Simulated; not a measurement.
# V2Te2, r2SCAN: a self-consistent calculation at fixed positions

Program: an electronic-structure code (development build), plane waves with its own PAW datasets. The cell is a known structure type with other elements put in, at an estimated volume. It was generated, and needn't be a real material.

## Input

Lengths are in Å, energies in eV and positions fractional. Keys for the starting density, mixing and convergence are left out.

```yaml
crystal:
  lattice:
    - [5.92716579, 2.96358289, 2.96358289]
    - [2.96358289, 5.92716579, 2.96358289]
    - [2.96358289, 2.96358289, 5.92716579]
  atoms:
    - { symbol: V, position: [0.0, 0.0, 0.0], spin: 3.0 }
    - { symbol: V, position: [0.5, 0.5, 0.5], spin: -3.0 }
    - { symbol: Te, position: [0.25, 0.25, 0.25] }
    - { symbol: Te, position: [0.75, 0.75, 0.75] }
kpoints:
  mp_grid: { grid: [5, 5, 5], shift: [0.5, 0.5, 0.5] }
magnetization:
  spin_polarized: true
scf:
  occupations: { method: fermi_dirac }
hamiltonian:
  pseudopotentials: { kind: paw }
  xc: r2scan
basis:
  ecutwfc: 500
```

## Result

- Free energy: -19825.6226 eV per cell, -4956.4056 eV per atom (its zero depends on the PAW datasets)
- Energy extrapolated to zero smearing: -19825.6221 eV per cell
- Valence electrons: 58
- k-points at the start of the run: 19
- Spin: collinear
- Total spin moment of the cell: about 0.0 μB

Electrons near each atom are the smooth valence density's integral over a sphere (radii in Å: V 1.40, Te 1.40). The spheres may overlap, only waves up to 11 Å⁻¹ are summed, and the values aren't ionic charges. The spin moments are the program's own, from other spheres that don't overlap.

| Atom | Electrons | Spin moment, μB |
|---|---|---|
| V 1 | 11.70 | 2.78 |
| V 2 | 11.70 | -2.78 |
| Te 3 | 14.23 | 0.00 |
| Te 4 | 14.23 | 0.00 |

Long-wave Fourier components of the smooth valence density, as the integral over the cell of the density times exp(-iG·r), in electrons:

| h k l | d, Å | Re | Im |
|---|---|---|---|
| 1 0 1 | 3.422 | -2.85 | 0.00 |
| 1 1 0 | 3.422 | -2.85 | 0.00 |
| 0 1 1 | 3.422 | -2.85 | 0.00 |
| 2 2 2 | 3.422 | -2.81 | 0.00 |
| 2 1 1 | 2.964 | 35.1 | 0.00 |
| 1 1 2 | 2.964 | 35.1 | 0.00 |
| 1 2 1 | 2.964 | 35.1 | 0.00 |
| 1 0 -1 | 2.096 | 25.0 | 0.00 |
| 1 -1 0 | 2.096 | 25.0 | 0.00 |
| 0 1 -1 | 2.096 | 25.0 | 0.00 |
| 3 2 3 | 2.096 | 25.0 | 0.00 |
| 3 3 2 | 2.096 | 25.0 | 0.00 |
| 2 3 3 | 2.096 | 25.0 | 0.00 |
| 2 0 0 | 1.787 | 0.02 | 0.00 |

This state isn't known to be the ground state.
